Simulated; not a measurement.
# I6PdHg2, PBE: a self-consistent calculation at fixed positions

Program: an electronic-structure code (development build), plane waves with its own PAW datasets. The cell is a known structure type with other elements put in, then strained and with its atoms displaced. It was generated, and needn't be a real material.

## Input

Lengths are in Å, energies in eV and positions fractional. Keys for the starting density, mixing and convergence are left out.

```yaml
crystal:
  lattice:
    - [-0.074514, 5.339587, 5.280548]
    - [5.409096, -0.01398, 5.220013]
    - [5.516602, 5.386559, -0.121486]
  atoms:
    - { symbol: I, position: [0.790037, 0.228744, 0.224395] }
    - { symbol: I, position: [0.192338, 0.784838, 0.252915] }
    - { symbol: I, position: [0.228989, 0.743971, 0.755021] }
    - { symbol: I, position: [0.742287, 0.267565, 0.776449] }
    - { symbol: I, position: [0.255806, 0.227111, 0.771824] }
    - { symbol: I, position: [0.78114, 0.742663, 0.263317] }
    - { symbol: Pd, position: [0.011411, 0.023055, 0.9763] }
    - { symbol: Hg, position: [0.294943, 0.246697, 0.230187] }
    - { symbol: Hg, position: [0.696932, 0.71986, 0.759345] }
kpoints:
  mp_grid: { grid: [3, 3, 3], shift: [0.0, 0.0, 0.0] }
magnetization:
  spin_polarized: true
  magnetic_field: -87.12
scf:
  occupations: { method: fermi_dirac, width: 0.0248 }
hamiltonian:
  pseudopotentials: { kind: paw }
  xc: pbe
basis:
  ecutwfc: 420
```

## Result

- Free energy: -79675.3475 eV per cell, -8852.8164 eV per atom (its zero depends on the PAW datasets)
- Energy extrapolated to zero smearing: -79675.3336 eV per cell
- Valence electrons: 160
- k-points at the start of the run: 14
- Spin: collinear
- Total spin moment of the cell: about -0.3 μB

Electrons near each atom are the smooth valence density's integral over a sphere (radii in Å: I 1.40, Pd 1.40, Hg 1.40). The spheres may overlap, only waves up to 11 Å⁻¹ are summed, and the values aren't ionic charges. The spin moments are the program's own, from other spheres that don't overlap.

| Atom | Electrons | Spin moment, μB |
|---|---|---|
| I 1 | 15.08 | -0.02 |
| I 2 | 15.09 | -0.02 |
| I 3 | 15.02 | -0.02 |
| I 4 | 15.08 | -0.01 |
| I 5 | 15.15 | -0.01 |
| I 6 | 15.02 | -0.02 |
| Pd 7 | 17.72 | -0.01 |
| Hg 8 | 18.40 | -0.03 |
| Hg 9 | 18.39 | -0.04 |

Long-wave Fourier components of the smooth valence density, as its integral over the cell times exp(-iG·r), in electrons:

| h k l | d, Å | Re | Im |
|---|---|---|---|
| 0 0 1 | 6.332 | 25.0 | 2.38 |
| 1 0 0 | 6.258 | 17.8 | -1.15 |
| 0 1 0 | 6.168 | 17.3 | -2.63 |
| 1 1 1 | 6.144 | 33.0 | -0.07 |
| 0 1 1 | 5.498 | 9.53 | -16.5 |
| 1 0 1 | 5.370 | 10.4 | -10.0 |
| 1 1 0 | 5.309 | 11.6 | -4.95 |
| 1 0 -1 | 3.885 | 16.4 | 6.91 |
| 1 1 2 | 3.853 | 18.2 | 0.58 |
| 1 -1 0 | 3.830 | 20.4 | -11.4 |
| 0 1 -1 | 3.797 | 18.4 | -4.47 |
| 1 2 1 | 3.756 | 15.1 | -4.06 |
| 2 1 1 | 3.754 | 14.8 | 5.64 |
| 0 1 2 | 3.338 | 6.64 | -0.38 |

This state isn't known to be the ground state.
